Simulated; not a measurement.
# Ba2Sb2F2, a composed functional: a self-consistent calculation at fixed positions

Program: an electronic-structure code (development build), plane waves with its own PAW datasets. The cell is a known structure type with other elements put in, then strained and with its atoms displaced. It was generated, and needn't be a real material.

## Input

Lengths are in Å, energies in eV and positions fractional. Keys for the starting density, mixing and convergence are left out.

```yaml
crystal:
  lattice:
    - [4.58633, -0.076024, 0.023328]
    - [-0.076024, 4.569063, 0.019638]
    - [0.038506, 0.032415, 7.554934]
  atoms:
    - { symbol: Ba, position: [0.232851, 0.235028, 0.210746] }
    - { symbol: Ba, position: [0.75685, 0.764536, 0.82752] }
    - { symbol: Sb, position: [0.30268, 0.266267, 0.643524] }
    - { symbol: Sb, position: [0.770202, 0.758414, 0.337652] }
    - { symbol: F, position: [0.768097, 0.239832, 0.004843] }
    - { symbol: F, position: [0.280389, 0.723959, 0.99725] }
kpoints:
  mp_grid: { grid: [4, 4, 3], shift: [0.5, 0.0, 0.5] }
magnetization:
  spin_polarized: false
scf:
  occupations: { method: fermi_dirac }
  lower_state_search: "off"
hamiltonian:
  pseudopotentials: { kind: paw }
  xc: { exchange: { slater: 0.1, b88: 0.9 }, correlation: pbe }
basis:
  ecutwfc: 420
```

## Result

- Free energy: -26479.4193 eV per cell, -4413.2366 eV per atom (its zero depends on the PAW datasets)
- Energy extrapolated to zero smearing: -26479.3310 eV per cell
- Valence electrons: 64
- k-points at the start of the run: 24
- Spin: not polarised

Electrons near each atom are the smooth valence density's integral over a sphere (radii in Å: Ba 1.40, Sb 1.40, F 0.96). The spheres may overlap, only waves up to 11 Å⁻¹ are summed, and the values aren't ionic charges.

| Atom | Electrons |
|---|---|
| Ba 1 | 7.41 |
| Ba 2 | 7.39 |
| Sb 3 | 13.00 |
| Sb 4 | 13.02 |
| F 5 | 6.68 |
| F 6 | 6.68 |

Long-wave Fourier components of the smooth valence density, as its integral over the cell times exp(-iG·r), in electrons:

| h k l | d, Å | Re | Im |
|---|---|---|---|
| 0 0 1 | 7.554 | 3.77 | -1.74 |
| 1 0 0 | 4.584 | -1.92 | 0.62 |
| 0 1 0 | 4.567 | -0.11 | -0.06 |
| 1 0 1 | 3.937 | 9.03 | -2.34 |
| 0 1 1 | 3.924 | 7.86 | 0.67 |
| 1 0 -1 | 3.901 | -6.68 | 6.22 |
| 0 1 -1 | 3.893 | -7.70 | 3.50 |
| 0 0 2 | 3.777 | -1.92 | 0.78 |
| 1 -1 0 | 3.291 | 15.6 | 0.41 |
| 1 1 0 | 3.183 | -13.7 | 4.89 |
| 1 -1 1 | 3.018 | -17.2 | 3.60 |
| 1 -1 -1 | 3.016 | -19.1 | 5.55 |
| 1 1 1 | 2.947 | 15.3 | -2.18 |
| 1 0 2 | 2.930 | -20.0 | 2.62 |

This state isn't known to be the ground state.
